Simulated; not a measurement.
# Zn10Eu2, PBE: a self-consistent calculation at fixed positions

Program: an electronic-structure code (development build), plane waves with its own PAW datasets. The cell matches entry 1524047 of the Crystallography Open Database, at 0.988 times its volume per atom.

## Input

Lengths are in Å, energies in eV and positions fractional. Keys for the starting density, mixing and convergence are left out.

```yaml
crystal:
  lattice:
    - [2.70723979, 4.68907675, 0.0]
    - [-2.70723979, 4.68907675, 4.29812284]
    - [5.41447959, 0.0, 4.29812284]
  atoms:
    - { symbol: Zn, position: [0.0, 0.6667, 0.3333] }
    - { symbol: Zn, position: [0.5, 0.1667, 0.8333] }
    - { symbol: Zn, position: [0.49995, 0.83335, 0.16665] }
    - { symbol: Zn, position: [0.99995, 0.33335, 0.66665] }
    - { symbol: Eu, position: [0.0, 0.0, 0.0], spin: 7.0 }
    - { symbol: Eu, position: [0.5, 0.5, 0.5], spin: -7.0 }
    - { symbol: Zn, position: [0.0, 0.0, 0.5] }
    - { symbol: Zn, position: [0.5, 0.5, 0.0] }
    - { symbol: Zn, position: [0.25, 0.25, 0.25] }
    - { symbol: Zn, position: [0.75, 0.75, 0.75] }
    - { symbol: Zn, position: [0.0, 0.5, 0.0] }
    - { symbol: Zn, position: [0.5, 0.0, 0.5] }
kpoints:
  mp_grid: { grid: [4, 3, 3], shift: [0.5, 0.0, 0.0] }
magnetization:
  spin_polarized: true
scf:
  occupations: { method: fermi_dirac, width: 0.0231 }
hamiltonian:
  pseudopotentials: { kind: paw }
  xc: pbe
basis:
  ecutwfc: 420
```

## Result

- Free energy: -50726.5502 eV per cell, -4227.2125 eV per atom (its zero depends on the PAW datasets)
- Energy extrapolated to zero smearing: -50726.5461 eV per cell
- Valence electrons: 154
- k-points at the start of the run: 18
- Spin: collinear
- Total spin moment of the cell: about 0.0 μB

Electrons near each atom are the smooth valence density's integral over a sphere (radii in Å: Zn 1.40, Eu 1.40). The spheres may overlap, only waves up to 11 Å⁻¹ are summed, and the values aren't ionic charges. The spin moments are the program's own, from other spheres that don't overlap.

| Atom | Electrons | Spin moment, μB |
|---|---|---|
| Zn 1 | 11.36 | -0.01 |
| Zn 2 | 11.36 | 0.01 |
| Zn 3 | 11.36 | 0.01 |
| Zn 4 | 11.36 | -0.01 |
| Eu 5 | 14.75 | 6.72 |
| Eu 6 | 14.75 | -6.72 |
| Zn 7 | 11.35 | 0.00 |
| Zn 8 | 11.35 | 0.00 |
| Zn 9 | 11.35 | 0.00 |
| Zn 10 | 11.35 | 0.00 |
| Zn 11 | 11.35 | 0.00 |
| Zn 12 | 11.35 | 0.00 |

Long-wave Fourier components of the smooth valence density, as its integral over the cell times exp(-iG·r), in electrons:

| h k l | d, Å | Re | Im |
|---|---|---|---|
| 0 1 -1 | 4.689 | -14.7 | 0.01 |
| 1 0 1 | 4.689 | -14.7 | -0.01 |
| 1 1 0 | 4.689 | -14.7 | 0.00 |
| 0 1 1 | 4.298 | 5.02 | 0.00 |
| 0 0 2 | 3.168 | 20.3 | -0.01 |
| 0 2 0 | 3.168 | 20.3 | 0.01 |
| 1 1 2 | 3.168 | 20.3 | -0.01 |
| 1 -1 0 | 3.168 | 20.3 | -0.01 |
| 1 0 -1 | 3.168 | 20.3 | 0.00 |
| 1 2 1 | 3.168 | 20.3 | 0.00 |
| 1 -1 2 | 2.707 | 33.3 | 0.02 |
| 1 2 -1 | 2.707 | 33.3 | -0.01 |
| 2 1 1 | 2.707 | 33.3 | 0.01 |
| 0 2 -2 | 2.345 | 43.8 | 0.01 |

This state isn't known to be the ground state.
